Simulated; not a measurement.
# FeCo, PBE: a self-consistent calculation at fixed positions

Program: an electronic-structure code (development build), plane waves with its own PAW datasets. The cell is a known structure type with other elements put in, at an estimated volume, with no exact symmetry. It was generated, and needn't be a real material.

## Input

Lengths are in Å, energies in eV and positions fractional. Keys for the starting density, mixing and convergence are left out.

```yaml
crystal:
  lattice:
    - [3.74076153, 1.77614488, 1.74342874]
    - [1.94950681, 3.57934856, 1.81474011]
    - [1.91879747, 1.76034087, 3.58473108]
  atoms:
    - { symbol: Fe, position: [0.016197791, 0.002054582, 0.96844433], spin: 2.22, spin_axis: [0.0, 0.0, 1.0] }
    - { symbol: Co, position: [0.554247419, 0.464547111, 0.466600628], spin: 1.67, spin_axis: [1.0, 0.0, 0.0] }
kpoints:
  mp_grid: { grid: [8, 8, 8], shift: [0.0, 0.0, 0.5] }
magnetization:
  noncollinear: true
  spin_orbit: false
scf:
  occupations: { method: fermi_dirac }
hamiltonian:
  pseudopotentials: { kind: paw }
  xc: pbe
basis:
  ecutwfc: 420
```

## Result

The moments were held by a constraint that the input above leaves out: spin_locking {"lock_directions": true}.

- Free energy: -9606.3072 eV per cell, -4803.1536 eV per atom (its zero depends on the PAW datasets)
- Energy extrapolated to zero smearing: -9606.2523 eV per cell
- Valence electrons: 33
- k-points at the start of the run: 256
- Spin: spinor wavefunctions
- Total spin moment of the cell: about (1.4, 0.0, 2.4) μB

Electrons near each atom are the smooth valence density's integral over a sphere (radii in Å: Fe 1.40, Co 1.39). The spheres may overlap, only waves up to 11 Å⁻¹ are summed, and the values aren't ionic charges. The spin moments are the program's own, under a smooth weight round each atom that overlaps its neighbours', so an atom can show some of a neighbour's spin and they needn't add up to the total.

| Atom | Electrons | Spin moment (x, y, z), μB |
|---|---|---|
| Fe 1 | 15.85 | 0.00, 0.00, 2.32 |
| Co 2 | 16.81 | 1.46, 0.00, 0.02 |

Long-wave Fourier components of the smooth valence density, as its integral over the cell times exp(-iG·r), in electrons:

| h k l | d, Å | Re | Im |
|---|---|---|---|
| 1 1 1 | 4.209 | -1.09 | -0.21 |
| 1 0 0 | 2.203 | -0.63 | 2.52 |
| 0 0 1 | 2.183 | -1.13 | -0.35 |
| 0 1 0 | 2.155 | -0.93 | -2.36 |
| 1 1 0 | 2.115 | 18.6 | -2.18 |
| 2 2 2 | 2.105 | 18.4 | 3.27 |
| 0 1 1 | 2.090 | 17.5 | 5.74 |
| 1 0 1 | 2.062 | 18.2 | -0.45 |
| 2 1 1 | 1.838 | 16.2 | -2.31 |
| 1 2 1 | 1.801 | 15.7 | 3.20 |
| 1 1 2 | 1.799 | 15.4 | 4.64 |
| 2 2 1 | 1.690 | -1.14 | 0.00 |
| 1 2 2 | 1.656 | -0.32 | -2.15 |
| 2 1 2 | 1.649 | -1.24 | 1.51 |
